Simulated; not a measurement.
# LaPd2Si2, HSE06: a self-consistent calculation at fixed positions

Program: an electronic-structure code (development build), plane waves with its own PAW datasets. The cell is strained, with displaced atoms. It was generated, and needn't be a real material.

## Input

Lengths are in Å, energies in eV and positions fractional. Keys for the starting density, mixing and convergence are left out.

```yaml
crystal:
  lattice:
    - [0.031181, 4.032708, 0.017045]
    - [4.151589, 0.031181, 0.023324]
    - [2.064491, 2.012291, -4.862201]
  atoms:
    - { symbol: La, position: [0.995413, 0.997, 0.972514] }
    - { symbol: Pd, position: [0.721214, 0.232993, 0.509561] }
    - { symbol: Pd, position: [0.218343, 0.748353, 0.499384] }
    - { symbol: Si, position: [0.354967, 0.321186, 0.27729] }
    - { symbol: Si, position: [0.576586, 0.628905, 0.760196] }
kpoints:
  mp_grid: { grid: [3, 3, 3], shift: [0, 0, 0] }
magnetization:
  spin_polarized: false
scf:
  occupations: { method: fermi_dirac }
hamiltonian:
  pseudopotentials: { kind: paw }
  xc: hse06
basis:
  ecutwfc: 420
```

## Result

The hybrid ran on the mesh above. Its free energy and density were then corrected to a 5×5×4 mesh, by adding the change that a PBE run showed between the two meshes.

- Free energy: -21481.6854 eV per cell, -4296.3371 eV per atom (its zero depends on the PAW datasets)
- Valence electrons: 55
- k-points at the start of the run: 14
- Spin: not polarised

Electrons near each atom are the smooth valence density's integral over a sphere (radii in Å: La 1.40, Pd 1.40, Si 1.40). The spheres may overlap, only waves up to 11 Å⁻¹ are summed, and the values aren't ionic charges.

| Atom | Electrons |
|---|---|
| La 1 | 8.32 |
| Pd 2 | 17.88 |
| Pd 3 | 17.88 |
| Si 4 | 4.04 |
| Si 5 | 3.89 |

Long-wave Fourier components of the smooth valence density, as the integral over the cell of the density times exp(-iG·r), in electrons:

| h k l | d, Å | Re | Im |
|---|---|---|---|
| 0 0 1 | 4.882 | -23.3 | 2.14 |
| 0 1 0 | 3.835 | 4.95 | -0.13 |
| 0 1 1 | 3.805 | 2.17 | 0.94 |
| 1 0 0 | 3.738 | 3.08 | -0.38 |
| 1 0 1 | 3.716 | 2.19 | 0.70 |
| 1 1 1 | 2.914 | -16.7 | -3.67 |
| 1 -1 0 | 2.871 | -16.9 | -2.82 |
| 0 1 -1 | 2.575 | 2.27 | -0.29 |
| 0 1 2 | 2.548 | 3.10 | 0.94 |
| 1 0 -1 | 2.543 | 4.00 | -0.04 |
| 1 0 2 | 2.523 | 4.96 | 1.18 |
| 1 1 0 | 2.518 | 21.9 | 4.96 |
| 1 1 2 | 2.488 | 21.7 | 4.76 |
| 1 -1 1 | 2.477 | 21.6 | 2.53 |

This state isn't known to be the ground state.
